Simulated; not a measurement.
# O2Pa2Br6, LDA: a self-consistent calculation at fixed positions

Program: an electronic-structure code (development build), plane waves with its own PAW datasets. The cell matches entry 2106490 of the Crystallography Open Database, at 1.037 times its volume per atom.

## Input

Lengths are in Å, energies in eV and positions fractional. Keys for the starting density, mixing and convergence are left out.

```yaml
crystal:
  lattice:
    - [0.0, 3.918171, 0.0]
    - [8.558537, -1.959086, 0.0]
    - [3.792964, 0.0, -8.652934]
  atoms:
    - { symbol: O, position: [0.731, 0.462, 0.579] }
    - { symbol: O, position: [0.269, 0.538, 0.421] }
    - { symbol: Pa, position: [0.196, 0.392, 0.6849] }
    - { symbol: Pa, position: [0.804, 0.608, 0.3151] }
    - { symbol: Br, position: [0.33, 0.66, 0.7505] }
    - { symbol: Br, position: [0.67, 0.34, 0.2495] }
    - { symbol: Br, position: [0.6169, 0.2338, 0.9341] }
    - { symbol: Br, position: [0.3831, 0.7662, 0.0659] }
    - { symbol: Br, position: [0.0479, 0.0958, 0.6497] }
    - { symbol: Br, position: [0.9521, 0.9042, 0.3503] }
kpoints:
  mp_grid: { grid: [5, 3, 2], shift: [0.5, 0.5, 0.5] }
magnetization:
  spin_polarized: false
scf:
  occupations: { method: fermi_dirac }
  lower_state_search: "off"
hamiltonian:
  pseudopotentials: { kind: paw }
  xc: lda
basis:
  ecutwfc: 420
```

## Result

- Free energy: -43846.3959 eV per cell, -4384.6396 eV per atom (its zero depends on the PAW datasets)
- Energy extrapolated to zero smearing: -43846.3957 eV per cell
- Valence electrons: 80
- k-points at the start of the run: 15
- Spin: not polarised

Electrons near each atom are the smooth valence density's integral over a sphere (radii in Å: O 0.95, Pa 1.40, Br 1.40). The spheres may overlap, only waves up to 11 Å⁻¹ are summed, and the values aren't ionic charges.

| Atom | Electrons |
|---|---|
| O 1 | 5.77 |
| O 2 | 5.77 |
| Pa 3 | 9.84 |
| Pa 4 | 9.84 |
| Br 5 | 6.09 |
| Br 6 | 6.09 |
| Br 7 | 6.05 |
| Br 8 | 6.05 |
| Br 9 | 6.05 |
| Br 10 | 6.05 |

Long-wave Fourier components of the smooth valence density, as its integral over the cell times exp(-iG·r), in electrons:

| h k l | d, Å | Re | Im |
|---|---|---|---|
| 0 0 1 | 8.653 | -15.0 | 0.00 |
| 0 1 0 | 7.838 | -23.2 | 0.00 |
| 0 1 1 | 7.497 | 25.3 | 0.00 |
| 0 1 -1 | 4.911 | -0.65 | 0.00 |
| 0 1 2 | 4.661 | -1.36 | 0.00 |
| 0 0 2 | 4.327 | -10.4 | 0.00 |
| 0 2 1 | 4.272 | -18.9 | 0.00 |
| 0 2 0 | 3.919 | 3.30 | 0.00 |
| 1 0 0 | 3.801 | 1.00 | 0.00 |
| 1 -1 0 | 3.801 | 1.00 | 0.00 |
| 0 2 2 | 3.748 | 7.30 | 0.00 |
| 1 0 1 | 3.612 | 2.39 | 0.00 |
| 1 -1 -1 | 3.612 | 2.39 | 0.00 |
| 1 0 -1 | 3.362 | -19.9 | 0.00 |

This state isn't known to be the ground state.
